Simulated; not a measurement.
# SnRb2I6, a composed functional: a self-consistent calculation at fixed positions

Program: an electronic-structure code (development build), plane waves with its own PAW datasets. The cell is a slab in vacuum. It was generated, and needn't be a real material.

## Input

Lengths are in Å, energies in eV and positions fractional. Keys for the starting density, mixing and convergence are left out.

```yaml
crystal:
  lattice:
    - [8.329874, 0.0, 0.0]
    - [-0.161334, 8.211174, 0.0]
    - [0.0, 0.0, 16.156218]
  atoms:
    - { symbol: Sn, position: [0.898572, 0.848055, 0.082935] }
    - { symbol: Rb, position: [0.368259, 0.900127, 0.249821] }
    - { symbol: Rb, position: [0.851572, 0.350606, 0.2588] }
    - { symbol: I, position: [0.116019, 0.633171, 0.075341] }
    - { symbol: I, position: [0.069473, 0.145505, 0.0896] }
    - { symbol: I, position: [0.639134, 0.108751, 0.082621] }
    - { symbol: I, position: [0.606967, 0.61069, 0.093603] }
    - { symbol: I, position: [0.841238, 0.867073, 0.254876] }
    - { symbol: I, position: [0.379219, 0.41691, 0.290811] }
kpoints:
  mp_grid: { grid: [2, 3, 1], shift: [0.0, 0.0, 0.0] }
magnetization:
  spin_polarized: false
scf:
  occupations: { method: gaussian, width: 0.2742 }
  lower_state_search: "off"
hamiltonian:
  pseudopotentials: { kind: paw }
  xc: { exchange: { pbe: 0.13, b88: 0.87 }, correlation: pbesol }
basis:
  ecutwfc: 420
```

## Result

- Free energy: -57881.2931 eV per cell, -6431.2548 eV per atom (its zero depends on the PAW datasets)
- Energy extrapolated to zero smearing: -57881.2273 eV per cell
- Valence electrons: 134
- k-points at the start of the run: 4
- Spin: not polarised

Electrons near each atom are the smooth valence density's integral over a sphere (radii in Å: Sn 1.40, Rb 1.40, I 1.40). The spheres may overlap, only waves up to 11 Å⁻¹ are summed, and the values aren't ionic charges.

| Atom | Electrons |
|---|---|
| Sn 1 | 12.17 |
| Rb 2 | 7.43 |
| Rb 3 | 7.43 |
| I 4 | 15.14 |
| I 5 | 15.10 |
| I 6 | 15.06 |
| I 7 | 15.04 |
| I 8 | 15.13 |
| I 9 | 15.07 |

Long-wave Fourier components of the smooth valence density, as its integral over the cell times exp(-iG·r), in electrons:

| h k l | d, Å | Re | Im |
|---|---|---|---|
| 0 0 1 | 16.156 | 64.0 | -90.8 |
| 1 0 0 | 8.328 | 9.94 | 15.2 |
| 0 1 0 | 8.211 | 4.97 | 11.6 |
| 0 0 2 | 8.078 | -8.65 | -56.3 |
| 1 0 1 | 7.403 | 24.2 | 9.28 |
| 1 0 -1 | 7.403 | 4.43 | 14.9 |
| 0 1 1 | 7.320 | 15.6 | 8.04 |
| 0 1 -1 | 7.320 | 2.29 | 12.4 |
| 1 -1 0 | 5.905 | 25.0 | 9.12 |
| 1 0 2 | 5.798 | 23.7 | -14.0 |
| 1 0 -2 | 5.798 | -4.83 | 15.0 |
| 1 1 0 | 5.790 | 7.30 | 26.9 |
| 0 1 2 | 5.759 | 13.5 | -9.54 |
| 0 1 -2 | 5.759 | -8.03 | 13.6 |

This state isn't known to be the ground state.
